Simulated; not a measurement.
# Sc2Cd, PBEsol: a self-consistent calculation at fixed positions

Program: an electronic-structure code (development build), plane waves with its own PAW datasets. The cell is a known structure type with other elements put in, then strained and with its atoms displaced. It was generated, and needn't be a real material.

## Input

Lengths are in Å, energies in eV and positions fractional. Keys for the starting density, mixing and convergence are left out.

```yaml
crystal:
  lattice:
    - [-0.025054, 3.11734, 0.008119]
    - [3.120396, -0.025054, 0.001945]
    - [1.543116, 1.527128, -7.292961]
  atoms:
    - { symbol: Sc, position: [0.329283, 0.349583, 0.29022] }
    - { symbol: Sc, position: [0.640028, 0.641641, 0.691544] }
    - { symbol: Cd, position: [0.069957, 0.027136, 0.967225] }
kpoints:
  mp_grid: { grid: [6, 6, 3], shift: [0.5, 0.0, 0.0] }
magnetization:
  spin_polarized: false
scf:
  occupations: { method: fermi_dirac }
  lower_state_search: "off"
hamiltonian:
  pseudopotentials: { kind: paw }
  xc: pbesol
basis:
  ecutwfc: 420
```

## Result

- Free energy: -12406.9957 eV per cell, -4135.6652 eV per atom (its zero depends on the PAW datasets)
- Energy extrapolated to zero smearing: -12406.9246 eV per cell
- Valence electrons: 42
- k-points at the start of the run: 54
- Spin: not polarised

Electrons near each atom are the smooth valence density's integral over a sphere (radii in Å: Sc 1.40, Cd 1.40). The spheres may overlap, only waves up to 11 Å⁻¹ are summed, and the values aren't ionic charges.

| Atom | Electrons |
|---|---|
| Sc 1 | 9.39 |
| Sc 2 | 9.48 |
| Cd 3 | 18.91 |

Long-wave Fourier components of the smooth valence density, as its integral over the cell times exp(-iG·r), in electrons:

| h k l | d, Å | Re | Im |
|---|---|---|---|
| 0 0 1 | 7.298 | 12.2 | 3.46 |
| 0 0 2 | 3.649 | 2.04 | 4.71 |
| 0 1 0 | 3.052 | 5.75 | -2.51 |
| 1 0 0 | 3.051 | 5.27 | -6.48 |
| 0 1 1 | 3.050 | 6.43 | -0.15 |
| 1 0 1 | 3.045 | 5.53 | -4.38 |
| 1 0 -1 | 2.631 | 20.3 | -6.90 |
| 0 1 -1 | 2.628 | 21.7 | -4.78 |
| 0 1 2 | 2.625 | 22.2 | 4.40 |
| 1 0 2 | 2.618 | 22.2 | 1.82 |
| 0 0 3 | 2.433 | 17.3 | 7.94 |
| 1 -1 0 | 2.223 | 19.4 | -2.11 |
| 1 1 1 | 2.188 | 18.5 | -2.35 |
| 1 0 -2 | 2.136 | 6.29 | -7.43 |

This state isn't known to be the ground state.
